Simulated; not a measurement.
# Ag6Sn4RbK, PBE: a self-consistent calculation at fixed positions

Program: an electronic-structure code (development build), plane waves with its own PAW datasets. The cell is a crystal's, with a point defect. It was generated, and needn't be a real material.

## Input

Lengths are in Å, energies in eV and positions fractional. Keys for the starting density, mixing and convergence are left out.

```yaml
crystal:
  lattice:
    - [-0.024622, 4.250277, 0.031906]
    - [8.189081, -2.171662, -0.088157]
    - [3.595362, -0.078653, -7.953174]
  atoms:
    - { symbol: Ag, position: [0.064592, 0.113507, 0.601914] }
    - { symbol: Ag, position: [0.943871, 0.88595, 0.396401] }
    - { symbol: Sn, position: [0.521408, 0.03532, 0.785158] }
    - { symbol: Sn, position: [0.475909, 0.961952, 0.219295] }
    - { symbol: Ag, position: [0.578554, 0.176911, 0.363374] }
    - { symbol: Ag, position: [0.413814, 0.814735, 0.641572] }
    - { symbol: Ag, position: [0.683319, 0.368395, 0.562398] }
    - { symbol: Ag, position: [0.304954, 0.62228, 0.446366] }
    - { symbol: Sn, position: [0.200254, 0.389701, 0.310009] }
    - { symbol: Sn, position: [0.809676, 0.602679, 0.698072] }
    - { symbol: Rb, position: [0.13157, 0.269359, 0.951335] }
    - { symbol: K, position: [0.85828, 0.729469, 0.047059] }
kpoints:
  mp_grid: { grid: [5, 3, 3], shift: [0.5, 0.0, 0.0] }
magnetization:
  spin_polarized: false
scf:
  occupations: { method: fermi_dirac }
  lower_state_search: "off"
hamiltonian:
  pseudopotentials: { kind: paw }
  xc: pbe
basis:
  ecutwfc: 420
```

## Result

- Free energy: -74443.1470 eV per cell, -6203.5956 eV per atom (its zero depends on the PAW datasets)
- Energy extrapolated to zero smearing: -74443.0624 eV per cell
- Valence electrons: 188
- k-points at the start of the run: 23
- Spin: not polarised

Electrons near each atom are the smooth valence density's integral over a sphere (radii in Å: Ag 1.40, Sn 1.40, Rb 1.40, K 1.40). The spheres may overlap, only waves up to 11 Å⁻¹ are summed, and the values aren't ionic charges.

| Atom | Electrons |
|---|---|
| Ag 1 | 18.34 |
| Ag 2 | 18.33 |
| Sn 3 | 12.48 |
| Sn 4 | 12.50 |
| Ag 5 | 18.31 |
| Ag 6 | 18.29 |
| Ag 7 | 18.26 |
| Ag 8 | 18.24 |
| Sn 9 | 12.42 |
| Sn 10 | 12.41 |
| Rb 11 | 7.53 |
| K 12 | 7.88 |

Long-wave Fourier components of the smooth valence density, as its integral over the cell times exp(-iG·r), in electrons:

| h k l | d, Å | Re | Im |
|---|---|---|---|
| 0 0 1 | 7.920 | -72.8 | 1.28 |
| 0 1 0 | 7.421 | 19.6 | -0.31 |
| 0 1 1 | 7.105 | -3.84 | -0.12 |
| 0 1 -1 | 4.546 | 7.05 | 2.77 |
| 0 1 2 | 4.330 | -8.66 | 0.86 |
| 1 -1 0 | 4.090 | -13.9 | -1.42 |
| 0 2 1 | 4.082 | 17.0 | -0.07 |
| 1 0 0 | 4.081 | -14.8 | -1.45 |
| 0 0 2 | 3.960 | 1.01 | 0.05 |
| 1 -1 -1 | 3.844 | -1.85 | 1.38 |
| 1 0 1 | 3.787 | -3.78 | 2.40 |
| 0 2 0 | 3.711 | -4.51 | -0.75 |
| 0 2 2 | 3.552 | -20.0 | 0.47 |
| 1 0 -1 | 3.487 | 14.1 | 2.97 |

This state isn't known to be the ground state.
